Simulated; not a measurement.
# Ti2S6Ba2, a composed functional: a self-consistent calculation at fixed positions

Program: an electronic-structure code (development build), plane waves with its own PAW datasets. The cell matches entry 7221351 of the Crystallography Open Database, at 0.994 times its volume per atom.

## Input

Lengths are in Å, energies in eV and positions fractional. Keys for the starting density, mixing and convergence are left out.

```yaml
crystal:
  lattice:
    - [6.74238655, 0.0, 0.0]
    - [-3.37119328, 5.83908041, 0.0]
    - [0.0, 0.0, 5.78631694]
  atoms:
    - { symbol: Ti, position: [0.0, 0.0, 0.0] }
    - { symbol: Ti, position: [0.0, 0.0, 0.5] }
    - { symbol: S, position: [0.1655, 0.331, 0.25] }
    - { symbol: S, position: [0.8345, 0.1655, 0.75] }
    - { symbol: S, position: [0.669, 0.8345, 0.25] }
    - { symbol: S, position: [0.8345, 0.669, 0.75] }
    - { symbol: S, position: [0.1655, 0.8345, 0.25] }
    - { symbol: S, position: [0.331, 0.1655, 0.75] }
    - { symbol: Ba, position: [0.3333, 0.6667, 0.75] }
    - { symbol: Ba, position: [0.6666, 0.3333, 0.25] }
kpoints:
  mp_grid: { grid: [3, 3, 3], shift: [0.0, 0.0, 0.5] }
magnetization:
  spin_polarized: false
scf:
  occupations: { method: fermi_dirac }
  lower_state_search: "off"
hamiltonian:
  pseudopotentials: { kind: paw }
  xc:
    exchange: { pbe: { weight: 1.0, kappa: 1.264, mu: 0.1897 } }
    correlation: pbesol
basis:
  ecutwfc: 420
```

## Result

- Free energy: -22287.9796 eV per cell, -2228.7980 eV per atom (its zero depends on the PAW datasets)
- Energy extrapolated to zero smearing: -22287.9517 eV per cell
- Valence electrons: 80
- k-points at the start of the run: 8
- Spin: not polarised

Electrons near each atom are the smooth valence density's integral over a sphere (radii in Å: Ti 1.40, S 1.32, Ba 1.40). The spheres may overlap, only waves up to 11 Å⁻¹ are summed, and the values aren't ionic charges.

| Atom | Electrons |
|---|---|
| Ti 1 | 11.18 |
| Ti 2 | 11.18 |
| S 3 | 5.39 |
| S 4 | 5.39 |
| S 5 | 5.39 |
| S 6 | 5.39 |
| S 7 | 5.39 |
| S 8 | 5.39 |
| Ba 9 | 7.31 |
| Ba 10 | 7.31 |

Long-wave Fourier components of the smooth valence density, as its integral over the cell times exp(-iG·r), in electrons:

| h k l | d, Å | Re | Im |
|---|---|---|---|
| 0 1 0 | 5.839 | 18.5 | 0.00 |
| 1 0 0 | 5.839 | 18.5 | 0.00 |
| 1 -1 0 | 5.839 | 18.5 | 0.00 |
| 0 1 1 | 4.110 | -2.48 | 0.00 |
| 0 1 -1 | 4.110 | 2.48 | 0.00 |
| 1 0 1 | 4.110 | 2.48 | 0.00 |
| 1 0 -1 | 4.110 | -2.48 | 0.00 |
| 1 -1 1 | 4.110 | -2.48 | 0.00 |
| 1 -1 -1 | 4.110 | 2.48 | 0.00 |
| 1 1 0 | 3.371 | 17.5 | 0.00 |
| 1 -2 0 | 3.371 | 17.5 | 0.00 |
| 2 -1 0 | 3.371 | 17.5 | 0.01 |
| 0 2 0 | 2.920 | 3.32 | 0.00 |
| 2 0 0 | 2.920 | 3.32 | 0.00 |

This state isn't known to be the ground state.
